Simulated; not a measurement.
# Th2S2O2, PBE: a self-consistent calculation at fixed positions

Program: an electronic-structure code (development build), plane waves with its own PAW datasets. The cell is strained, with displaced atoms. It was generated, and needn't be a real material.

## Input

Lengths are in Å, energies in eV and positions fractional. Keys for the starting density, mixing and convergence are left out.

```yaml
crystal:
  lattice:
    - [4.041471, -0.05872, 0.012934]
    - [-0.05872, 4.030249, -0.07872]
    - [0.022048, -0.134186, 6.840652]
  atoms:
    - { symbol: Th, position: [0.273641, 0.262866, 0.205851] }
    - { symbol: Th, position: [0.749839, 0.745168, 0.800461] }
    - { symbol: S, position: [0.257979, 0.201409, 0.612588] }
    - { symbol: S, position: [0.769638, 0.773273, 0.343513] }
    - { symbol: O, position: [0.724944, 0.246014, 0.005153] }
    - { symbol: O, position: [0.218674, 0.721771, 0.996833] }
kpoints:
  mp_grid: { grid: [5, 5, 3], shift: [0.0, 0.0, 0.5] }
magnetization:
  spin_polarized: false
scf:
  occupations: { method: methfessel_paxton, width: 0.2447 }
  lower_state_search: "off"
hamiltonian:
  pseudopotentials: { kind: paw }
  xc: pbe
basis:
  ecutwfc: 420
```

## Result

- Free energy: -29419.0103 eV per cell, -4903.1684 eV per atom (its zero depends on the PAW datasets)
- Energy extrapolated to zero smearing: -29419.0103 eV per cell
- Valence electrons: 48
- k-points at the start of the run: 38
- Spin: not polarised

Electrons near each atom are the smooth valence density's integral over a sphere (radii in Å: Th 1.40, S 1.32, O 0.95). The spheres may overlap, only waves up to 11 Å⁻¹ are summed, and the values aren't ionic charges.

| Atom | Electrons |
|---|---|
| Th 1 | 8.54 |
| Th 2 | 8.46 |
| S 3 | 5.39 |
| S 4 | 5.41 |
| O 5 | 5.72 |
| O 6 | 5.71 |

Long-wave Fourier components of the smooth valence density, as its integral over the cell times exp(-iG·r), in electrons:

| h k l | d, Å | Re | Im |
|---|---|---|---|
| 0 0 1 | 6.837 | 10.0 | -1.16 |
| 1 0 0 | 4.040 | -0.44 | 0.06 |
| 0 1 0 | 4.027 | 0.28 | 0.06 |
| 0 1 -1 | 3.530 | 3.04 | 0.24 |
| 1 0 1 | 3.487 | -4.37 | 1.22 |
| 1 0 -1 | 3.470 | 4.10 | 0.63 |
| 0 0 2 | 3.418 | 0.96 | -0.02 |
| 0 1 1 | 3.412 | -6.63 | 1.15 |
| 1 -1 0 | 2.894 | 3.23 | -1.85 |
| 1 1 0 | 2.812 | -2.93 | 3.08 |
| 1 -1 1 | 2.696 | -8.97 | -0.68 |
| 0 1 -2 | 2.658 | 7.24 | -0.74 |
| 1 -1 -1 | 2.635 | -9.53 | 0.28 |
| 1 1 -1 | 2.622 | 7.35 | 2.23 |

This state isn't known to be the ground state.
